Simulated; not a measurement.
# ClBi2O3Yb, a composed functional +U: a self-consistent calculation at fixed positions

Program: an electronic-structure code (development build), plane waves with its own PAW datasets. The cell is a crystal's, with a point defect. It was generated, and needn't be a real material.

## Input

Lengths are in Å, energies in eV and positions fractional. Keys for the starting density, mixing and convergence are left out.

```yaml
crystal:
  lattice:
    - [3.812865, -0.049521, -0.025177]
    - [-0.049521, 3.954364, -0.00545]
    - [-0.058261, -0.012611, 8.456941]
  symmetry: { detect: false, time_reversal: true }
  atoms:
    - { symbol: Cl, position: [0.995948, 0.010847, 0.497018] }
    - { symbol: Bi, position: [0.506151, 0.506279, 0.725895] }
    - { symbol: Bi, position: [0.517963, 0.512973, 0.285334] }
    - { symbol: O, position: [0.997733, 0.511908, 0.848713] }
    - { symbol: O, position: [0.501877, 0.985587, 0.155918] }
    - { symbol: O, position: [0.986211, 0.505384, 0.14617] }
    - { symbol: Yb, position: [0.007129, 0.998467, 0.980663] }
kpoints:
  mp_grid: { grid: [5, 5, 2], shift: [0.5, 0.0, 0.5] }
magnetization:
  spin_polarized: false
scf:
  occupations: { method: cold, width: 0.2831 }
hamiltonian:
  pseudopotentials: { kind: paw }
  xc: { exchange: r2scan, correlation: pbe }
  hubbard:
    projectors: all-electron-ortho-atomic
    sites: [{ species: Yb, l: f, u: 5.82, j: 0.4 }]
total_charge: 2
basis:
  ecutwfc: 500
```

## Result

- Free energy: -41434.0033 eV per cell, -5919.1433 eV per atom (its zero depends on the PAW datasets)
- Energy extrapolated to zero smearing: -41434.0070 eV per cell
- Valence electrons: 77
- k-points at the start of the run: 25
- Spin: not polarised

Electrons near each atom are the smooth valence density's integral over a sphere (radii in Å: Cl 1.28, Bi 1.40, O 0.95, Yb 1.40). The spheres may overlap, only waves up to 11 Å⁻¹ are summed, and the values aren't ionic charges.

| Atom | Electrons |
|---|---|
| Cl 1 | 6.05 |
| Bi 2 | 12.46 |
| Bi 3 | 12.48 |
| O 4 | 5.72 |
| O 5 | 5.61 |
| O 6 | 5.60 |
| Yb 7 | 21.91 |

Eigenvalues of the Hubbard occupation matrices (for one spin):

- Yb 7 4f: 0.72 0.99 1.00 1.00 1.00 1.00 1.00

Long-wave Fourier components of the smooth valence density, as its integral over the cell times exp(-iG·r), in electrons:

| h k l | d, Å | Re | Im |
|---|---|---|---|
| 0 0 1 | 8.456 | 21.0 | -2.09 |
| 0 0 2 | 4.228 | -0.54 | 1.05 |
| 0 1 0 | 3.953 | -1.29 | 2.06 |
| 1 0 0 | 3.812 | 9.13 | 1.29 |
| 0 1 -1 | 3.586 | 13.3 | 3.12 |
| 0 1 1 | 3.577 | 14.3 | -1.45 |
| 1 0 -1 | 3.493 | 18.8 | -6.99 |
| 1 0 1 | 3.458 | 20.9 | 5.32 |
| 0 1 -2 | 2.892 | 33.7 | -0.08 |
| 0 1 2 | 2.883 | 33.6 | -2.29 |
| 1 0 -2 | 2.850 | 31.1 | -8.72 |
| 0 0 3 | 2.819 | 7.07 | 3.27 |
| 1 0 2 | 2.812 | 31.2 | 5.20 |
| 1 -1 0 | 2.780 | 20.3 | -1.23 |

This state isn't known to be the ground state.
